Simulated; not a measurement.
# Ga8RuV2, PBE: a self-consistent calculation at fixed positions

Program: an electronic-structure code (development build), plane waves with its own PAW datasets. The cell is a known structure type with other elements put in, then strained and with its atoms displaced. It was generated, and needn't be a real material.

## Input

Lengths are in Å, energies in eV and positions fractional. Keys for the starting density, mixing and convergence are left out.

```yaml
crystal:
  lattice:
    - [4.186472, -0.067069, -0.006069]
    - [-0.067069, 4.180328, 0.036988]
    - [-0.015635, 0.095285, 10.633635]
  atoms:
    - { symbol: Ga, position: [0.973142, 0.528731, 0.893777] }
    - { symbol: Ga, position: [0.483986, 0.045813, 0.875287] }
    - { symbol: Ga, position: [0.922882, 0.486047, 0.10572] }
    - { symbol: Ga, position: [0.472724, 0.973574, 0.139563] }
    - { symbol: Ga, position: [0.950725, 0.518114, 0.496825] }
    - { symbol: Ga, position: [0.500848, 0.987761, 0.494337] }
    - { symbol: Ru, position: [0.016764, 0.05947, 0.014138] }
    - { symbol: V, position: [0.944891, 0.943029, 0.692787] }
    - { symbol: V, position: [0.007787, 0.04564, 0.286927] }
    - { symbol: Ga, position: [0.470828, 0.535937, 0.687317] }
    - { symbol: Ga, position: [0.495013, 0.458869, 0.272572] }
kpoints:
  mp_grid: { grid: [4, 4, 2], shift: [0.5, 0.5, 0.5] }
magnetization:
  spin_polarized: false
scf:
  occupations: { method: fermi_dirac }
  lower_state_search: "off"
hamiltonian:
  pseudopotentials: { kind: paw }
  xc: pbe
basis:
  ecutwfc: 420
```

## Result

- Free energy: -41965.4746 eV per cell, -3815.0431 eV per atom (its zero depends on the PAW datasets)
- Energy extrapolated to zero smearing: -41965.3115 eV per cell
- Valence electrons: 146
- k-points at the start of the run: 16
- Spin: not polarised

Electrons near each atom are the smooth valence density's integral over a sphere (radii in Å: Ga 1.40, Ru 1.40, V 1.40). The spheres may overlap, only waves up to 11 Å⁻¹ are summed, and the values aren't ionic charges.

| Atom | Electrons |
|---|---|
| Ga 1 | 12.38 |
| Ga 2 | 12.10 |
| Ga 3 | 12.87 |
| Ga 4 | 12.48 |
| Ga 5 | 11.88 |
| Ga 6 | 11.89 |
| Ru 7 | 15.86 |
| V 8 | 11.88 |
| V 9 | 11.99 |
| Ga 10 | 11.98 |
| Ga 11 | 12.18 |

Long-wave Fourier components of the smooth valence density, as its integral over the cell times exp(-iG·r), in electrons:

| h k l | d, Å | Re | Im |
|---|---|---|---|
| 0 0 1 | 10.632 | 13.0 | -4.12 |
| 0 0 2 | 5.316 | 2.20 | -8.17 |
| 1 0 0 | 4.185 | 9.27 | 6.45 |
| 0 1 0 | 4.178 | 9.80 | -2.44 |
| 0 1 1 | 3.912 | -1.15 | -9.56 |
| 1 0 -1 | 3.897 | 14.5 | -1.79 |
| 1 0 1 | 3.891 | 12.4 | -1.18 |
| 0 1 -1 | 3.865 | 17.6 | -5.71 |
| 0 0 3 | 3.544 | -5.30 | 5.55 |
| 0 1 2 | 3.314 | 11.6 | -0.53 |
| 1 0 -2 | 3.292 | 14.5 | 2.21 |
| 1 0 2 | 3.284 | 20.2 | 4.17 |
| 0 1 -2 | 3.257 | -1.35 | -2.25 |
| 1 -1 0 | 3.005 | -8.81 | -7.07 |

This state isn't known to be the ground state.
